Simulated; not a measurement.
# BaScS2, a composed functional: a self-consistent calculation at fixed positions

Program: an electronic-structure code (development build), plane waves with its own PAW datasets. The cell is a known structure type with other elements put in, at an estimated volume. It was generated, and needn't be a real material.

## Input

Lengths are in Å, energies in eV and positions fractional. Keys for the starting density, mixing and convergence are left out.

```yaml
crystal:
  lattice:
    - [3.822912, 0.0, 0.0]
    - [-1.911456, 3.310743, 0.0]
    - [0.0, -2.207158, 7.263062]
  atoms:
    - { symbol: Ba, position: [0.0, 0.0, 0.0] }
    - { symbol: Sc, position: [0.5, 0.0, 0.5] }
    - { symbol: S, position: [0.23113, 0.46226, 0.69339] }
    - { symbol: S, position: [0.76887, 0.53774, 0.30661] }
kpoints:
  mp_grid: { grid: [6, 6, 3], shift: [0.0, 0.5, 0.0] }
magnetization:
  spin_polarized: false
scf:
  occupations: { method: fermi_dirac }
  lower_state_search: "off"
hamiltonian:
  pseudopotentials: { kind: paw }
  xc: { exchange: { b88: 0.54, slater: 0.46 }, correlation: pbesol }
basis:
  ecutwfc: 420
```

## Result

- Free energy: -9751.7857 eV per cell, -2437.9464 eV per atom (its zero depends on the PAW datasets)
- Energy extrapolated to zero smearing: -9751.7556 eV per cell
- Valence electrons: 33
- k-points at the start of the run: 33
- Spin: not polarised

Electrons near each atom are the smooth valence density's integral over a sphere (radii in Å: Ba 1.40, Sc 1.40, S 1.32). The spheres may overlap, only waves up to 11 Å⁻¹ are summed, and the values aren't ionic charges.

| Atom | Electrons |
|---|---|
| Ba 1 | 7.44 |
| Sc 2 | 9.58 |
| S 3 | 5.40 |
| S 4 | 5.40 |

Long-wave Fourier components of the smooth valence density, as its integral over the cell times exp(-iG·r), in electrons:

| h k l | d, Å | Re | Im |
|---|---|---|---|
| 0 0 1 | 7.263 | -5.36 | 0.00 |
| 0 0 2 | 3.631 | 6.53 | 0.00 |
| 0 1 -1 | 3.273 | -2.05 | 0.00 |
| 1 0 0 | 3.273 | -2.05 | 0.00 |
| 1 -1 0 | 3.273 | -2.05 | 0.00 |
| 0 1 0 | 3.168 | 4.67 | 0.00 |
| 1 0 -1 | 3.168 | 4.67 | 0.00 |
| 1 -1 1 | 3.168 | 4.67 | 0.00 |
| 0 1 -2 | 2.829 | 13.3 | 0.00 |
| 1 0 1 | 2.829 | 13.3 | 0.00 |
| 1 -1 -1 | 2.829 | 13.3 | 0.00 |
| 0 1 1 | 2.636 | -0.75 | 0.00 |
| 1 0 -2 | 2.636 | -0.75 | 0.00 |
| 1 -1 2 | 2.636 | -0.75 | 0.00 |

This state isn't known to be the ground state.
